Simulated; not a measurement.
# CsCl3Hg, r2SCAN: a self-consistent calculation at fixed positions

Program: an electronic-structure code (development build), plane waves with its own PAW datasets. The cell is a crystal's, with a point defect. It was generated, and needn't be a real material.

## Input

Lengths are in Å, energies in eV and positions fractional. Keys for the starting density, mixing and convergence are left out.

```yaml
crystal:
  lattice:
    - [5.626126, -0.089448, -0.033276]
    - [-0.089448, 5.617899, -0.107378]
    - [-0.033276, -0.107378, 5.457071]
  atoms:
    - { symbol: Cs, position: [0.96522, 0.006999, 0.00729] }
    - { symbol: Cl, position: [0.471998, 0.485977, 0.468665] }
    - { symbol: Cl, position: [0.969773, 0.461506, 0.498165] }
    - { symbol: Hg, position: [0.477541, 0.985319, 0.503019] }
    - { symbol: Cl, position: [0.484998, 0.50578, 0.998494] }
kpoints:
  mp_grid: { grid: [3, 3, 4], shift: [0.0, 0.0, 0.0] }
magnetization:
  spin_polarized: false
scf:
  occupations: { method: fermi_dirac, width: 0.0199 }
  lower_state_search: "off"
hamiltonian:
  pseudopotentials: { kind: paw }
  xc: r2scan
basis:
  ecutwfc: 500
```

## Result

- Free energy: -22767.4541 eV per cell, -4553.4908 eV per atom (its zero depends on the PAW datasets)
- Energy extrapolated to zero smearing: -22767.4490 eV per cell
- Valence electrons: 50
- k-points at the start of the run: 19
- Spin: not polarised

Electrons near each atom are the smooth valence density's integral over a sphere (radii in Å: Cs 1.40, Cl 1.28, Hg 1.40). The spheres may overlap, only waves up to 11 Å⁻¹ are summed, and the values aren't ionic charges.

| Atom | Electrons |
|---|---|
| Cs 1 | 6.66 |
| Cl 2 | 6.01 |
| Cl 3 | 6.08 |
| Hg 4 | 18.48 |
| Cl 5 | 6.07 |

Long-wave Fourier components of the smooth valence density, as the integral over the cell of the density times exp(-iG·r), in electrons:

| h k l | d, Å | Re | Im |
|---|---|---|---|
| 1 0 0 | 5.624 | -16.6 | -1.50 |
| 0 1 0 | 5.612 | 6.06 | -0.40 |
| 0 0 1 | 5.454 | -16.5 | -1.05 |
| 1 -1 0 | 4.038 | -6.09 | 1.78 |
| 0 1 -1 | 3.990 | -5.89 | -0.83 |
| 1 0 -1 | 3.941 | 14.4 | 2.27 |
| 1 1 0 | 3.910 | -5.34 | -3.19 |
| 1 0 1 | 3.890 | 14.2 | 2.81 |
| 0 1 1 | 3.837 | -6.22 | 1.08 |
| 1 -1 1 | 3.275 | 21.0 | 0.47 |
| 1 1 -1 | 3.234 | 19.9 | 5.58 |
| 1 -1 -1 | 3.216 | 20.4 | 2.55 |
| 1 1 1 | 3.125 | 19.7 | 3.41 |
| 2 0 0 | 2.812 | 22.7 | 7.24 |

This state isn't known to be the ground state.
